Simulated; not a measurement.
# Ag3Bi3Se5S, PBE: a self-consistent calculation at fixed positions

Program: an electronic-structure code (development build), plane waves with its own PAW datasets. The cell is a crystal's, with a point defect. It was generated, and needn't be a real material.

## Input

Lengths are in Å, energies in eV and positions fractional. Keys for the starting density, mixing and convergence are left out.

```yaml
crystal:
  lattice:
    - [4.231838, 0.000296, -0.024899]
    - [-2.115662, 3.641067, 0.02225]
    - [-0.11717, 0.05325, 19.711186]
  atoms:
    - { symbol: Ag, position: [0.00764, 0.012284, 0.991849] }
    - { symbol: Bi, position: [0.0388, 0.059897, 0.495039] }
    - { symbol: Ag, position: [0.313878, 0.692691, 0.6705] }
    - { symbol: Ag, position: [0.68393, 0.375854, 0.321729] }
    - { symbol: Bi, position: [0.281064, 0.637816, 0.158359] }
    - { symbol: Bi, position: [0.74428, 0.347184, 0.836855] }
    - { symbol: Se, position: [0.990317, 0.95916, 0.252894] }
    - { symbol: Se, position: [0.987976, 0.003426, 0.743281] }
    - { symbol: Se, position: [0.332472, 0.649481, 0.930353] }
    - { symbol: Se, position: [0.651508, 0.321871, 0.079837] }
    - { symbol: Se, position: [0.282792, 0.604165, 0.405799] }
    - { symbol: S, position: [0.664808, 0.307034, 0.591308] }
kpoints:
  mp_grid: { grid: [5, 5, 1], shift: [0.0, 0.0, 0.0] }
magnetization:
  spin_polarized: false
scf:
  occupations: { method: fermi_dirac }
  lower_state_search: "off"
hamiltonian:
  pseudopotentials: { kind: paw }
  xc: pbe
basis:
  ecutwfc: 420
```

## Result

- Free energy: -88210.9831 eV per cell, -7350.9153 eV per atom (its zero depends on the PAW datasets)
- Energy extrapolated to zero smearing: -88210.9703 eV per cell
- Valence electrons: 188
- k-points at the start of the run: 13
- Spin: not polarised

Electrons near each atom are the smooth valence density's integral over a sphere (radii in Å: Ag 1.40, Bi 1.40, Se 1.40, S 1.32). The spheres may overlap, only waves up to 11 Å⁻¹ are summed, and the values aren't ionic charges.

| Atom | Electrons |
|---|---|
| Ag 1 | 17.97 |
| Bi 2 | 12.62 |
| Ag 3 | 17.88 |
| Ag 4 | 17.97 |
| Bi 5 | 12.65 |
| Bi 6 | 12.62 |
| Se 7 | 15.00 |
| Se 8 | 14.94 |
| Se 9 | 15.01 |
| Se 10 | 15.00 |
| Se 11 | 14.98 |
| S 12 | 5.12 |

Long-wave Fourier components of the smooth valence density, as its integral over the cell times exp(-iG·r), in electrons:

| h k l | d, Å | Re | Im |
|---|---|---|---|
| 0 0 1 | 19.710 | 11.7 | -6.23 |
| 0 0 2 | 9.855 | -5.72 | 8.54 |
| 0 0 3 | 6.570 | 24.3 | -6.73 |
| 0 0 4 | 4.928 | 8.71 | 11.4 |
| 0 0 5 | 3.942 | -14.5 | 1.55 |
| 1 0 0 | 3.659 | 16.8 | -10.8 |
| 1 -1 0 | 3.659 | 0.64 | 7.34 |
| 0 1 0 | 3.641 | -3.11 | 4.13 |
| 1 -1 -1 | 3.605 | 16.3 | -1.90 |
| 1 0 -1 | 3.603 | -8.03 | 5.26 |
| 1 0 1 | 3.593 | 8.68 | 11.5 |
| 1 -1 1 | 3.589 | -14.4 | -7.67 |
| 0 1 1 | 3.584 | -5.04 | 6.20 |
| 0 1 -1 | 3.577 | 11.8 | -14.2 |

This state isn't known to be the ground state.
